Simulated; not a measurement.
# B21Mg7Cs7, r2SCAN: a self-consistent calculation at fixed positions

Program: an electronic-structure code (development build), plane waves with its own PAW datasets. The cell is a slab in vacuum. It was generated, and needn't be a real material.

## Input

Lengths are in Å, energies in eV and positions fractional. Keys for the starting density, mixing and convergence are left out.

```yaml
crystal:
  lattice:
    - [4.269952, 0.0, 0.0]
    - [-0.087817, 4.202861, 0.0]
    - [0.0, 0.0, 45.07265767]
  atoms:
    - { symbol: B, position: [0.985004, 0.539081, 0.23292719] }
    - { symbol: B, position: [0.928364, 0.549841, 0.32824718] }
    - { symbol: B, position: [0.86935, 0.549224, 0.42548263] }
    - { symbol: B, position: [0.86454, 0.60645, 0.52313377] }
    - { symbol: B, position: [0.854889, 0.658194, 0.61986733] }
    - { symbol: B, position: [0.861503, 0.649013, 0.71293896] }
    - { symbol: B, position: [0.793345, 0.682417, 0.80949001] }
    - { symbol: B, position: [0.501566, 0.014947, 0.23308351] }
    - { symbol: B, position: [0.486228, 0.028914, 0.33005449] }
    - { symbol: B, position: [0.429288, 0.067532, 0.42818725] }
    - { symbol: B, position: [0.37538, 0.109445, 0.5230045] }
    - { symbol: B, position: [0.371949, 0.138724, 0.62001097] }
    - { symbol: B, position: [0.325417, 0.156676, 0.71448095] }
    - { symbol: B, position: [0.30291, 0.211464, 0.81045999] }
    - { symbol: B, position: [0.48797, 0.546807, 0.18860383] }
    - { symbol: B, position: [0.448036, 0.530791, 0.28392297] }
    - { symbol: B, position: [0.402096, 0.564626, 0.38153019] }
    - { symbol: B, position: [0.393663, 0.605633, 0.47336484] }
    - { symbol: B, position: [0.345748, 0.642962, 0.57242448] }
    - { symbol: B, position: [0.343472, 0.638162, 0.6665903] }
    - { symbol: B, position: [0.320635, 0.652171, 0.76243667] }
    - { symbol: Mg, position: [0.472041, 0.542214, 0.23754812] }
    - { symbol: Mg, position: [0.448452, 0.571908, 0.33457909] }
    - { symbol: Mg, position: [0.425356, 0.5771, 0.42722234] }
    - { symbol: Mg, position: [0.393759, 0.597863, 0.52208268] }
    - { symbol: Mg, position: [0.310544, 0.627467, 0.61996534] }
    - { symbol: Mg, position: [0.353455, 0.63765, 0.7134324] }
    - { symbol: Mg, position: [0.294266, 0.677319, 0.8114156] }
    - { symbol: Cs, position: [0.974083, 0.01823, 0.1885844] }
    - { symbol: Cs, position: [0.966387, 0.03267, 0.28528923] }
    - { symbol: Cs, position: [0.948115, 0.072391, 0.37669634] }
    - { symbol: Cs, position: [0.932936, 0.105204, 0.47350171] }
    - { symbol: Cs, position: [0.89224, 0.09694, 0.57137508] }
    - { symbol: Cs, position: [0.844972, 0.179327, 0.66512857] }
    - { symbol: Cs, position: [0.828287, 0.15274, 0.76063697] }
kpoints:
  mp_grid: { grid: [4, 4, 1], shift: [0.5, 0.0, 0.0] }
magnetization:
  spin_polarized: false
scf:
  occupations: { method: fermi_dirac, width: 0.0223 }
  lower_state_search: "off"
hamiltonian:
  pseudopotentials: { kind: paw }
  xc: r2scan
efield:
  axis: 3
  dipole_correction: true
basis:
  ecutwfc: 500
```

## Result

- Free energy: -56486.9764 eV per cell, -1613.9136 eV per atom (its zero depends on the PAW datasets)
- Energy extrapolated to zero smearing: -56486.9535 eV per cell
- Valence electrons: 196
- k-points at the start of the run: 8
- Spin: not polarised

Electrons near each atom are the smooth valence density's integral over a sphere (radii in Å: B 1.15, Mg 1.40, Cs 1.40). The spheres may overlap, only waves up to 11 Å⁻¹ are summed, and the values aren't ionic charges.

| Atom | Electrons |
|---|---|
| B 1 | 2.36 |
| B 2 | 2.37 |
| B 3 | 2.37 |
| B 4 | 2.34 |
| B 5 | 2.38 |
| B 6 | 2.35 |
| B 7 | 2.27 |
| B 8 | 2.38 |
| B 9 | 2.41 |
| B 10 | 2.36 |
| B 11 | 2.35 |
| B 12 | 2.36 |
| B 13 | 2.36 |
| B 14 | 2.30 |
| B 15 | 2.20 |
| B 16 | 2.31 |
| B 17 | 2.39 |
| B 18 | 2.35 |
| B 19 | 2.31 |
| B 20 | 2.36 |
| B 21 | 2.29 |
| Mg 22 | 10.05 |
| Mg 23 | 10.04 |
| Mg 24 | 10.23 |
| Mg 25 | 9.99 |
| Mg 26 | 10.14 |
| Mg 27 | 10.06 |
| Mg 28 | 9.81 |
| Cs 29 | 6.79 |
| Cs 30 | 6.81 |
| Cs 31 | 6.80 |
| Cs 32 | 6.81 |
| Cs 33 | 6.81 |
| Cs 34 | 6.82 |
| Cs 35 | 6.80 |

Long-wave Fourier components of the smooth valence density, as its integral over the cell times exp(-iG·r), in electrons:

| h k l | d, Å | Re | Im |
|---|---|---|---|
| 0 0 1 | 45.073 | -80.4 | 1.11 |
| 0 0 2 | 22.536 | -41.0 | 1.70 |
| 0 0 3 | 15.024 | 0.49 | -0.17 |
| 0 0 4 | 11.268 | 18.1 | -0.71 |
| 0 0 5 | 9.014 | 16.6 | -3.37 |
| 0 0 6 | 7.512 | 2.57 | -0.35 |
| 0 0 7 | 6.439 | -12.4 | 3.07 |
| 0 0 8 | 5.634 | -10.7 | 7.12 |
| 0 0 9 | 5.008 | -0.77 | 1.03 |
| 0 0 10 | 4.507 | 7.79 | -31.0 |
| 1 0 0 | 4.269 | -22.4 | -24.3 |
| 1 0 1 | 4.250 | 22.8 | 13.7 |
| 1 0 -1 | 4.250 | -0.19 | 4.84 |
| 0 1 0 | 4.203 | -27.6 | 23.3 |

This state isn't known to be the ground state.
